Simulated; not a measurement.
# OsO2K2Cl4, PBE: a self-consistent calculation at fixed positions

Program: an electronic-structure code (development build), plane waves with its own PAW datasets. The cell is strained, with displaced atoms. It was generated, and needn't be a real material.

## Input

Lengths are in Å, energies in eV and positions fractional. Keys for the starting density, mixing and convergence are left out.

```yaml
crystal:
  lattice:
    - [-3.798486, 3.674201, 4.487315]
    - [3.382621, -3.61382, 4.106863]
    - [3.684207, 3.499541, -4.439079]
  atoms:
    - { symbol: Os, position: [0.963049, 0.002443, 0.966768] }
    - { symbol: O, position: [0.201693, 0.203928, 0.990154] }
    - { symbol: O, position: [0.752541, 0.778506, 0.97562] }
    - { symbol: K, position: [0.747938, 0.238435, 0.494083] }
    - { symbol: K, position: [0.229213, 0.731882, 0.488115] }
    - { symbol: Cl, position: [0.231897, 0.222482, 0.461181] }
    - { symbol: Cl, position: [0.208663, 0.767894, 0.003927] }
    - { symbol: Cl, position: [0.719736, 0.764232, 0.520283] }
    - { symbol: Cl, position: [0.767918, 0.225434, 0.009606] }
kpoints:
  mp_grid: { grid: [3, 4, 4], shift: [0.0, 0.0, 0.0] }
magnetization:
  spin_polarized: false
scf:
  occupations: { method: fermi_dirac }
  lower_state_search: "off"
hamiltonian:
  pseudopotentials: { kind: paw }
  xc: pbe
basis:
  ecutwfc: 420
```

## Result

- Free energy: -19918.2899 eV per cell, -2213.1433 eV per atom (its zero depends on the PAW datasets)
- Energy extrapolated to zero smearing: -19918.2842 eV per cell
- Valence electrons: 74
- k-points at the start of the run: 26
- Spin: not polarised

Electrons near each atom are the smooth valence density's integral over a sphere (radii in Å: Os 1.40, O 0.95, K 1.40, Cl 1.28). The spheres may overlap, only waves up to 11 Å⁻¹ are summed, and the values aren't ionic charges.

| Atom | Electrons |
|---|---|
| Os 1 | 15.52 |
| O 2 | 5.56 |
| O 3 | 5.50 |
| K 4 | 7.81 |
| K 5 | 7.81 |
| Cl 6 | 6.23 |
| Cl 7 | 6.25 |
| Cl 8 | 6.36 |
| Cl 9 | 6.42 |

Long-wave Fourier components of the smooth valence density, as its integral over the cell times exp(-iG·r), in electrons:

| h k l | d, Å | Re | Im |
|---|---|---|---|
| 1 0 -1 | 5.711 | 19.4 | 0.89 |
| 1 0 0 | 5.529 | 17.0 | 3.30 |
| 0 1 -1 | 5.467 | 18.0 | -2.75 |
| 0 1 0 | 5.202 | 17.9 | 0.06 |
| 1 -1 0 | 5.104 | 9.49 | 5.01 |
| 0 0 1 | 4.947 | 9.36 | 1.90 |
| 1 1 -1 | 4.282 | 9.33 | 0.55 |
| 1 -1 1 | 3.585 | 13.5 | 5.28 |
| 1 -1 -1 | 3.520 | 15.1 | -1.89 |
| 2 0 -1 | 3.412 | 12.1 | 2.42 |
| 1 1 -2 | 3.336 | 12.4 | -0.45 |
| 0 2 -1 | 3.163 | 11.8 | -1.35 |
| 1 1 0 | 3.148 | 11.2 | 1.37 |
| 2 -1 -1 | 3.091 | 10.0 | 2.61 |

This state isn't known to be the ground state.
